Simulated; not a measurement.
# C4O4, r2SCAN: a self-consistent calculation at fixed positions

Program: an electronic-structure code (development build), plane waves with its own PAW datasets. The cell is strained, with displaced atoms. It was generated, and needn't be a real material.

## Input

Lengths are in Å, energies in eV and positions fractional. Keys for the starting density, mixing and convergence are left out.

```yaml
crystal:
  lattice:
    - [5.72451063, -0.01491092, -0.04634491]
    - [-0.01491092, 5.75383588, -0.0402668]
    - [-0.04634491, -0.0402668, 5.80689078]
  atoms:
    - { symbol: C, position: [0.95585111, 0.95810447, 0.95717299] }
    - { symbol: C, position: [0.54313258, 0.04370451, 0.45831457] }
    - { symbol: C, position: [0.45482512, 0.53937388, 0.03850997] }
    - { symbol: C, position: [0.03738498, 0.45990564, 0.54030899] }
    - { symbol: O, position: [0.07413883, 0.0643899, 0.06910036] }
    - { symbol: O, position: [0.43099976, 0.93003701, 0.56341433] }
    - { symbol: O, position: [0.56816365, 0.42727191, 0.92889645] }
    - { symbol: O, position: [0.93300245, 0.56388409, 0.43494743] }
kpoints:
  mp_grid: { grid: [3, 3, 3], shift: [0.0, 0.0, 0.5] }
magnetization:
  spin_polarized: false
scf:
  occupations: { method: fermi_dirac }
  lower_state_search: "off"
hamiltonian:
  pseudopotentials: { kind: paw }
  xc: r2scan
basis:
  ecutwfc: 500
```

## Result

- Free energy: -3272.9549 eV per cell, -409.1194 eV per atom (its zero depends on the PAW datasets)
- Energy extrapolated to zero smearing: -3272.9549 eV per cell
- Valence electrons: 40
- k-points at the start of the run: 14
- Spin: not polarised

Electrons near each atom are the smooth valence density's integral over a sphere (radii in Å: C 1.06, O 0.95). The spheres may overlap, only waves up to 11 Å⁻¹ are summed, and the values aren't ionic charges.

| Atom | Electrons |
|---|---|
| C 1 | 4.87 |
| C 2 | 4.85 |
| C 3 | 4.80 |
| C 4 | 5.25 |
| O 5 | 6.06 |
| O 6 | 6.05 |
| O 7 | 6.04 |
| O 8 | 6.19 |

Long-wave Fourier components of the smooth valence density, as its integral over the cell times exp(-iG·r), in electrons:

| h k l | d, Å | Re | Im |
|---|---|---|---|
| 0 0 1 | 5.806 | -0.18 | 0.09 |
| 0 1 0 | 5.753 | -0.01 | -0.17 |
| 1 0 0 | 5.724 | -0.01 | -0.16 |
| 0 1 -1 | 4.116 | 0.16 | -4.32 |
| 1 0 -1 | 4.109 | 0.13 | 4.35 |
| 1 -1 0 | 4.069 | -0.33 | -4.90 |
| 0 1 1 | 4.058 | 0.23 | -4.92 |
| 1 1 0 | 4.047 | -0.02 | -4.53 |
| 1 0 1 | 4.044 | -0.38 | -4.74 |
| 1 1 -1 | 3.354 | 22.6 | -0.78 |
| 1 -1 -1 | 3.334 | 22.5 | 0.56 |
| 1 -1 1 | 3.329 | 22.5 | -1.12 |
| 1 1 1 | 3.287 | 21.9 | 1.51 |
| 0 0 2 | 2.903 | 18.3 | 0.24 |

This state isn't known to be the ground state.
